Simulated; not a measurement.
# Tm3Hg3H3CaNi, RPBE: a self-consistent calculation at fixed positions

Program: an electronic-structure code (development build), plane waves with its own PAW datasets. The cell is a stack of two films. It was generated, and needn't be a real material.

## Input

Lengths are in Å, energies in eV and positions fractional. Keys for the starting density, mixing and convergence are left out.

```yaml
crystal:
  lattice:
    - [3.555912, -0.148597, -0.026199]
    - [-0.148597, 3.598107, 0.047089]
    - [-0.110866, 0.199268, 14.749125]
  atoms:
    - { symbol: Tm, position: [0.2444, 0.9666, 0.070173] }
    - { symbol: Tm, position: [0.262497, 0.958578, 0.308288] }
    - { symbol: Tm, position: [0.257188, 0.972836, 0.551292] }
    - { symbol: Hg, position: [0.768278, 0.503314, 0.190025] }
    - { symbol: Hg, position: [0.765853, 0.507723, 0.434202] }
    - { symbol: Hg, position: [0.768046, 0.486076, 0.667471] }
    - { symbol: H, position: [0.895736, 0.783144, 0.792474] }
    - { symbol: H, position: [0.425651, 0.77884, 0.916227] }
    - { symbol: H, position: [0.911674, 0.29323, 0.915527] }
    - { symbol: Ca, position: [0.380181, 0.283416, 0.799343] }
    - { symbol: Ni, position: [0.939104, 0.814632, 0.915601] }
kpoints:
  mp_grid: { grid: [5, 5, 2], shift: [0.5, 0.0, 0.5] }
magnetization:
  spin_polarized: false
scf:
  occupations: { method: fermi_dirac }
  lower_state_search: "off"
hamiltonian:
  pseudopotentials: { kind: paw }
  xc: rpbe
basis:
  ecutwfc: 420
```

## Result

- Free energy: -87969.5842 eV per cell, -7997.2349 eV per atom (its zero depends on the PAW datasets)
- Energy extrapolated to zero smearing: -87969.0306 eV per cell
- Valence electrons: 160
- k-points at the start of the run: 25
- Spin: not polarised

Electrons near each atom are the smooth valence density's integral over a sphere (radii in Å: Tm 1.40, Hg 1.40, H 0.66, Ca 1.40, Ni 1.38). The spheres may overlap, only waves up to 11 Å⁻¹ are summed, and the values aren't ionic charges.

| Atom | Electrons |
|---|---|
| Tm 1 | 20.96 |
| Tm 2 | 20.96 |
| Tm 3 | 21.00 |
| Hg 4 | 18.81 |
| Hg 5 | 18.78 |
| Hg 6 | 18.83 |
| H 7 | 0.64 |
| H 8 | 0.67 |
| H 9 | 0.65 |
| Ca 10 | 8.71 |
| Ni 11 | 17.82 |

Long-wave Fourier components of the smooth valence density, as its integral over the cell times exp(-iG·r), in electrons:

| h k l | d, Å | Re | Im |
|---|---|---|---|
| 0 0 1 | 14.744 | -9.24 | -12.4 |
| 0 0 2 | 7.372 | 5.68 | -7.63 |
| 0 0 3 | 4.915 | 0.06 | 9.80 |
| 0 0 4 | 3.686 | -10.0 | -2.66 |
| 0 1 0 | 3.588 | 12.6 | 18.8 |
| 1 0 0 | 3.546 | 12.6 | -7.72 |
| 0 1 1 | 3.507 | 17.2 | -0.03 |
| 0 1 -1 | 3.466 | 7.58 | 17.7 |
| 1 0 -1 | 3.459 | 21.1 | -7.15 |
| 1 0 1 | 3.438 | 0.30 | -0.97 |
| 0 1 2 | 3.259 | 14.4 | 16.1 |
| 1 0 -2 | 3.213 | 12.6 | -20.1 |
| 0 1 -2 | 3.194 | 30.3 | 9.20 |
| 1 0 2 | 3.179 | 5.66 | -6.13 |

This state isn't known to be the ground state.
